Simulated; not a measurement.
# Cu2Na2Te2, PBE: a self-consistent calculation at fixed positions

Program: an electronic-structure code (development build), plane waves with its own PAW datasets. The cell is strained, with displaced atoms. It was generated, and needn't be a real material.

## Input

Lengths are in Å, energies in eV and positions fractional. Keys for the starting density, mixing and convergence are left out.

```yaml
crystal:
  lattice:
    - [4.547875, 0.015493, -0.037761]
    - [0.015493, 4.501715, -0.106436]
    - [-0.061297, -0.172776, 7.163033]
  atoms:
    - { symbol: Cu, position: [0.731877, 0.240595, 0.501942] }
    - { symbol: Cu, position: [0.249286, 0.734765, 0.508074] }
    - { symbol: Na, position: [0.233578, 0.274856, 0.182472] }
    - { symbol: Na, position: [0.734289, 0.753532, 0.848147] }
    - { symbol: Te, position: [0.262737, 0.287663, 0.719752] }
    - { symbol: Te, position: [0.759642, 0.746121, 0.27143] }
kpoints:
  mp_grid: { grid: [4, 4, 3], shift: [0.5, 0.0, 0.0] }
magnetization:
  spin_polarized: false
scf:
  occupations: { method: fermi_dirac, width: 0.0927 }
  lower_state_search: "off"
hamiltonian:
  pseudopotentials: { kind: paw }
  xc: pbe
basis:
  ecutwfc: 420
```

## Result

- Free energy: -30185.7481 eV per cell, -5030.9580 eV per atom (its zero depends on the PAW datasets)
- Energy extrapolated to zero smearing: -30185.7480 eV per cell
- Valence electrons: 88
- k-points at the start of the run: 24
- Spin: not polarised

Electrons near each atom are the smooth valence density's integral over a sphere (radii in Å: Cu 1.40, Na 1.40, Te 1.40). The spheres may overlap, only waves up to 11 Å⁻¹ are summed, and the values aren't ionic charges.

| Atom | Electrons |
|---|---|
| Cu 1 | 18.32 |
| Cu 2 | 18.34 |
| Na 3 | 8.25 |
| Na 4 | 8.21 |
| Te 5 | 14.18 |
| Te 6 | 14.14 |

Long-wave Fourier components of the smooth valence density, as the integral over the cell of the density times exp(-iG·r), in electrons:

| h k l | d, Å | Re | Im |
|---|---|---|---|
| 0 0 1 | 7.156 | -32.4 | 0.20 |
| 1 0 0 | 4.547 | -2.05 | -0.08 |
| 0 1 0 | 4.498 | -4.87 | 0.40 |
| 0 1 -1 | 3.893 | -8.40 | 3.15 |
| 1 0 -1 | 3.867 | -8.83 | 4.79 |
| 1 0 1 | 3.809 | 12.1 | -0.95 |
| 0 1 1 | 3.729 | 9.42 | 0.65 |
| 0 0 2 | 3.578 | 3.60 | -1.75 |
| 1 1 0 | 3.208 | -3.27 | 7.43 |
| 1 -1 0 | 3.188 | 3.10 | 3.83 |
| 1 1 -1 | 2.978 | -30.5 | -6.80 |
| 1 -1 1 | 2.936 | 30.9 | -1.08 |
| 1 -1 -1 | 2.888 | 33.3 | 1.98 |
| 1 1 1 | 2.878 | -33.8 | -2.57 |

This state isn't known to be the ground state.
